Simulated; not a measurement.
# SbNaF6, r2SCAN: a self-consistent calculation at fixed positions

Program: an electronic-structure code (development build), plane waves with its own PAW datasets. The cell is strained, with displaced atoms. It was generated, and needn't be a real material.

## Input

Lengths are in Å, energies in eV and positions fractional. Keys for the starting density, mixing and convergence are left out.

```yaml
crystal:
  lattice:
    - [0.024206, 4.052291, 4.051055]
    - [4.037482, 0.018325, 4.056936]
    - [4.019197, 4.039887, 0.03661]
  atoms:
    - { symbol: Sb, position: [0.005885, 0.003674, 0.960127] }
    - { symbol: Na, position: [0.492859, 0.550685, 0.481139] }
    - { symbol: F, position: [0.742477, 0.219277, 0.221437] }
    - { symbol: F, position: [0.231243, 0.794334, 0.238196] }
    - { symbol: F, position: [0.276899, 0.74087, 0.775009] }
    - { symbol: F, position: [0.792711, 0.212746, 0.790396] }
    - { symbol: F, position: [0.196844, 0.205692, 0.802801] }
    - { symbol: F, position: [0.782114, 0.750015, 0.250972] }
kpoints:
  mp_grid: { grid: [4, 4, 4], shift: [0.0, 0.5, 0.5] }
magnetization:
  spin_polarized: false
scf:
  occupations: { method: fermi_dirac }
  lower_state_search: "off"
hamiltonian:
  pseudopotentials: { kind: paw }
  xc: r2scan
basis:
  ecutwfc: 500
```

## Result

- Free energy: -12845.3171 eV per cell, -1605.6646 eV per atom (its zero depends on the PAW datasets)
- Energy extrapolated to zero smearing: -12845.3171 eV per cell
- Valence electrons: 66
- k-points at the start of the run: 32
- Spin: not polarised

Electrons near each atom are the smooth valence density's integral over a sphere (radii in Å: Sb 1.40, Na 1.40, F 0.96). The spheres may overlap, only waves up to 11 Å⁻¹ are summed, and the values aren't ionic charges.

| Atom | Electrons |
|---|---|
| Sb 1 | 16.49 |
| Na 2 | 8.77 |
| F 3 | 6.80 |
| F 4 | 6.76 |
| F 5 | 6.84 |
| F 6 | 7.10 |
| F 7 | 7.03 |
| F 8 | 6.78 |

Long-wave Fourier components of the smooth valence density, as its integral over the cell times exp(-iG·r), in electrons:

| h k l | d, Å | Re | Im |
|---|---|---|---|
| 1 1 1 | 4.683 | 12.2 | 3.31 |
| 0 1 0 | 4.655 | 9.77 | 2.52 |
| 1 0 0 | 4.646 | 7.94 | -0.62 |
| 0 0 1 | 4.627 | 9.49 | 1.03 |
| 1 0 1 | 4.037 | 30.1 | 3.42 |
| 1 1 0 | 4.035 | 30.8 | -5.35 |
| 0 1 1 | 4.016 | 29.9 | -2.56 |
| 2 1 1 | 2.865 | 5.18 | 2.43 |
| 1 2 1 | 2.862 | 5.00 | -7.55 |
| 1 1 2 | 2.849 | 5.40 | 3.98 |
| 1 -1 0 | 2.845 | 4.80 | 3.96 |
| 0 1 -1 | 2.843 | 5.00 | -7.62 |
| 1 0 -1 | 2.832 | 5.03 | -4.19 |
| 2 2 1 | 2.445 | 1.16 | 2.69 |

This state isn't known to be the ground state.
